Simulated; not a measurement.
# SrGaHSi, a composed functional: a self-consistent calculation at fixed positions

Program: an electronic-structure code (development build), plane waves with its own PAW datasets. The cell is strained, with displaced atoms. It was generated, and needn't be a real material.

## Input

Lengths are in Å, energies in eV and positions fractional. Keys for the starting density, mixing and convergence are left out.

```yaml
crystal:
  lattice:
    - [1.977991, 3.642918, 0.006588]
    - [-2.018434, 3.666268, -0.003798]
    - [0.012405, 0.001924, 4.856696]
  atoms:
    - { symbol: Sr, position: [0.002071, 0.021069, 0.045276] }
    - { symbol: Ga, position: [0.689403, 0.614652, 0.537039] }
    - { symbol: H, position: [0.681833, 0.670233, 0.894167] }
    - { symbol: Si, position: [0.323898, 0.319051, 0.450331] }
kpoints:
  mp_grid: { grid: [5, 5, 4], shift: [0.5, 0.5, 0.0] }
magnetization:
  spin_polarized: false
scf:
  occupations: { method: methfessel_paxton, width: 0.0806 }
  lower_state_search: "off"
hamiltonian:
  pseudopotentials: { kind: paw }
  xc:
    exchange: { pbe: { weight: 1.0, kappa: 0.528, mu: 0.1976 } }
    correlation: pbe
basis:
  ecutwfc: 420
```

## Result

- Free energy: -7941.2684 eV per cell, -1985.3171 eV per atom (its zero depends on the PAW datasets)
- Energy extrapolated to zero smearing: -7941.2684 eV per cell
- Valence electrons: 28
- k-points at the start of the run: 51
- Spin: not polarised

Electrons near each atom are the smooth valence density's integral over a sphere (radii in Å: Sr 1.40, Ga 1.40, H 0.66, Si 1.40). The spheres may overlap, only waves up to 11 Å⁻¹ are summed, and the values aren't ionic charges.

| Atom | Electrons |
|---|---|
| Sr 1 | 8.11 |
| Ga 2 | 12.37 |
| H 3 | 0.67 |
| Si 4 | 3.49 |

Long-wave Fourier components of the smooth valence density, as its integral over the cell times exp(-iG·r), in electrons:

| h k l | d, Å | Re | Im |
|---|---|---|---|
| 0 0 1 | 4.857 | -5.68 | 0.29 |
| 1 1 0 | 3.654 | 0.65 | -9.51 |
| 0 1 0 | 3.523 | -3.06 | 4.93 |
| 1 0 0 | 3.490 | 0.70 | 8.27 |
| 1 1 1 | 2.921 | 9.83 | 4.45 |
| 1 1 -1 | 2.919 | 5.03 | 8.37 |
| 0 1 -1 | 2.857 | 12.9 | -2.12 |
| 0 1 1 | 2.846 | 8.50 | -7.74 |
| 1 0 1 | 2.841 | 4.90 | -8.73 |
| 1 0 -1 | 2.827 | 9.99 | -4.75 |
| 0 0 2 | 2.428 | 10.5 | -4.58 |
| 1 2 0 | 2.091 | 9.28 | 2.77 |
| 2 1 0 | 2.070 | 10.1 | -0.19 |
| 1 1 2 | 2.023 | -2.89 | -6.84 |

This state isn't known to be the ground state.
